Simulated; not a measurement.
# GdPbAu, PBE: a self-consistent calculation at fixed positions

Program: an electronic-structure code (development build), plane waves with its own PAW datasets. The cell is strained, with displaced atoms. It was generated, and needn't be a real material.

## Input

Lengths are in Å, energies in eV and positions fractional. Keys for the starting density, mixing and convergence are left out.

```yaml
crystal:
  lattice:
    - [0.008998, 3.273159, 3.323082]
    - [3.378579, -0.06539, 3.39747]
    - [3.361399, 3.330367, -0.04821]
  atoms:
    - { symbol: Gd, position: [0.527091, 0.501626, 0.505462] }
    - { symbol: Pb, position: [0.957942, 0.986905, 0.992201] }
    - { symbol: Au, position: [0.269136, 0.173144, 0.312604] }
kpoints:
  mp_grid: { grid: [5, 5, 5], shift: [0.5, 0.5, 0.0] }
magnetization:
  spin_polarized: true
scf:
  occupations: { method: fermi_dirac }
hamiltonian:
  pseudopotentials: { kind: paw }
  xc: pbe
basis:
  ecutwfc: 420
```

## Result

- Free energy: -34389.0937 eV per cell, -11463.0312 eV per atom (its zero depends on the PAW datasets)
- Energy extrapolated to zero smearing: -34389.0771 eV per cell
- Valence electrons: 51
- k-points at the start of the run: 63
- Spin: collinear
- Total spin moment of the cell: about 7.0 μB

Electrons near each atom are the smooth valence density's integral over a sphere (radii in Å: Gd 1.40, Pb 1.40, Au 1.40). The spheres may overlap, only waves up to 11 Å⁻¹ are summed, and the values aren't ionic charges. The spin moments are the program's own, from other spheres that don't overlap.

| Atom | Electrons | Spin moment, μB |
|---|---|---|
| Gd 1 | 15.83 | 6.86 |
| Pb 2 | 12.25 | -0.02 |
| Au 3 | 18.11 | -0.01 |

Long-wave Fourier components of the smooth valence density, as its integral over the cell times exp(-iG·r), in electrons:

| h k l | d, Å | Re | Im |
|---|---|---|---|
| 0 1 0 | 3.941 | 3.45 | -11.7 |
| 0 0 1 | 3.915 | -8.59 | -12.2 |
| 1 1 1 | 3.840 | -3.16 | 20.3 |
| 1 0 0 | 3.827 | -4.91 | -9.36 |
| 1 1 0 | 3.383 | 7.11 | -3.79 |
| 0 1 1 | 3.365 | 6.90 | -0.56 |
| 1 0 1 | 3.333 | 7.88 | 6.50 |
| 0 1 -1 | 2.419 | 20.0 | 7.54 |
| 1 2 1 | 2.395 | 21.3 | 4.74 |
| 1 0 -1 | 2.377 | 22.4 | 2.53 |
| 1 -1 0 | 2.371 | 20.9 | -5.43 |
| 1 1 2 | 2.365 | 21.2 | -3.37 |
| 2 1 1 | 2.332 | 20.5 | -1.04 |
| 1 2 0 | 2.062 | -8.18 | 7.94 |

This state isn't known to be the ground state.
